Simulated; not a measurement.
# Se2Lu2, r2SCAN: a self-consistent calculation at fixed positions

Program: an electronic-structure code (development build), plane waves with its own PAW datasets. The cell is a slab in vacuum. It was generated, and needn't be a real material.

## Input

Lengths are in Å, energies in eV and positions fractional. Keys for the starting density, mixing and convergence are left out.

```yaml
crystal:
  lattice:
    - [4.009021, 0.0, 0.0]
    - [-0.10766, -5.715311, 0.0]
    - [0.0, 0.0, 19.1358325]
  atoms:
    - { symbol: Se, position: [0.767714, 0.730936, 0.44961554] }
    - { symbol: Se, position: [0.280901, 0.232079, 0.55580715] }
    - { symbol: Lu, position: [0.743597, 0.259681, 0.44419285] }
    - { symbol: Lu, position: [0.270692, 0.726945, 0.55125387] }
kpoints:
  mp_grid: { grid: [5, 3, 1], shift: [0.0, 0.0, 0.0] }
magnetization:
  spin_polarized: false
scf:
  occupations: { method: cold, width: 0.1656 }
  lower_state_search: "off"
hamiltonian:
  pseudopotentials: { kind: paw }
  xc: r2scan
efield:
  axis: 3
  dipole_correction: true
  amplitude: 0.235
basis:
  ecutwfc: 500
```

## Result

- Free energy: -40447.5072 eV per cell, -10111.8768 eV per atom (its zero depends on the PAW datasets)
- Energy extrapolated to zero smearing: -40447.5011 eV per cell
- Valence electrons: 82
- k-points at the start of the run: 8
- Spin: not polarised

Electrons near each atom are the smooth valence density's integral over a sphere (radii in Å: Se 1.40, Lu 1.40). The spheres may overlap, only waves up to 11 Å⁻¹ are summed, and the values aren't ionic charges.

| Atom | Electrons |
|---|---|
| Se 1 | 15.15 |
| Se 2 | 15.08 |
| Lu 3 | 22.69 |
| Lu 4 | 22.70 |

Long-wave Fourier components of the smooth valence density, as its integral over the cell times exp(-iG·r), in electrons:

| h k l | d, Å | Re | Im |
|---|---|---|---|
| 0 0 1 | 19.136 | -76.5 | -0.21 |
| 0 0 2 | 9.568 | 61.2 | 0.29 |
| 0 0 3 | 6.379 | -39.6 | -0.23 |
| 0 1 0 | 5.715 | -4.59 | -0.32 |
| 0 1 1 | 5.476 | -0.56 | 0.45 |
| 0 1 -1 | 5.476 | 9.21 | -0.63 |
| 0 1 2 | 4.907 | 5.42 | 0.18 |
| 0 1 -2 | 4.907 | -12.6 | 2.15 |
| 0 0 4 | 4.784 | 15.9 | 0.07 |
| 0 1 3 | 4.257 | -9.35 | -1.28 |
| 0 1 -3 | 4.257 | 14.3 | -3.76 |
| 1 0 0 | 4.008 | -4.39 | 0.21 |
| 1 0 1 | 3.923 | 24.9 | -1.97 |
| 1 0 -1 | 3.923 | -16.6 | 1.63 |

This state isn't known to be the ground state.
